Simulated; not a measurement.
# LiBiF6Ta, r2SCAN: a self-consistent calculation at fixed positions

Program: an electronic-structure code (development build), plane waves with its own PAW datasets. The cell is a crystal's, with a point defect. It was generated, and needn't be a real material.

## Input

Lengths are in Å, energies in eV and positions fractional. Keys for the starting density, mixing and convergence are left out.

```yaml
crystal:
  lattice:
    - [5.356506, -0.054906, -0.059874]
    - [-2.725803, 4.661174, 0.155991]
    - [-0.022192, -2.958132, 4.760063]
  atoms:
    - { symbol: Li, position: [0.506063, 0.019281, 0.511625] }
    - { symbol: Bi, position: [0.991047, 0.995636, 0.998548] }
    - { symbol: F, position: [0.388837, 0.211728, 0.239316] }
    - { symbol: F, position: [0.032426, 0.42575, 0.237902] }
    - { symbol: F, position: [0.819152, 0.850392, 0.247269] }
    - { symbol: F, position: [0.602128, 0.779864, 0.762679] }
    - { symbol: F, position: [0.984748, 0.589788, 0.770198] }
    - { symbol: F, position: [0.186303, 0.169471, 0.769279] }
    - { symbol: Ta, position: [0.290017, 0.652201, 0.986976] }
kpoints:
  mp_grid: { grid: [4, 5, 4], shift: [0.5, 0.5, 0.0] }
magnetization:
  spin_polarized: false
scf:
  occupations: { method: gaussian, width: 0.0179 }
  lower_state_search: "off"
hamiltonian:
  pseudopotentials: { kind: paw }
  xc: r2scan
total_charge: -1
basis:
  ecutwfc: 500
```

## Result

- Free energy: -27400.8228 eV per cell, -3044.5359 eV per atom (its zero depends on the PAW datasets)
- Energy extrapolated to zero smearing: -27400.8228 eV per cell
- Valence electrons: 74
- k-points at the start of the run: 40
- Spin: not polarised

Electrons near each atom are the smooth valence density's integral over a sphere (radii in Å: Li 1.40, Bi 1.40, F 0.96, Ta 1.40). The spheres may overlap, only waves up to 11 Å⁻¹ are summed, and the values aren't ionic charges.

| Atom | Electrons |
|---|---|
| Li 1 | 2.66 |
| Bi 2 | 14.20 |
| F 3 | 6.84 |
| F 4 | 6.82 |
| F 5 | 6.85 |
| F 6 | 6.92 |
| F 7 | 6.98 |
| F 8 | 6.91 |
| Ta 9 | 11.99 |

Long-wave Fourier components of the smooth valence density, as its integral over the cell times exp(-iG·r), in electrons:

| h k l | d, Å | Re | Im |
|---|---|---|---|
| 0 0 1 | 4.838 | 21.7 | 0.57 |
| 1 -1 0 | 4.511 | 10.5 | 7.94 |
| 1 0 0 | 4.392 | 13.7 | -9.38 |
| 0 1 -1 | 4.342 | 11.0 | 8.69 |
| 0 1 0 | 4.001 | 5.84 | 7.30 |
| 1 0 -1 | 3.868 | 8.14 | -7.86 |
| 1 -1 1 | 3.850 | 4.28 | 6.46 |
| 1 -1 -1 | 2.932 | 7.46 | 5.19 |
| 1 0 1 | 2.860 | 10.6 | -6.50 |
| 0 1 -2 | 2.784 | 8.80 | 5.28 |
| 1 -2 1 | 2.696 | 1.62 | 0.69 |
| 2 -1 0 | 2.677 | 0.55 | 3.55 |
| 1 1 -1 | 2.651 | 0.98 | 1.63 |
| 0 1 1 | 2.521 | -4.80 | 3.52 |

This state isn't known to be the ground state.
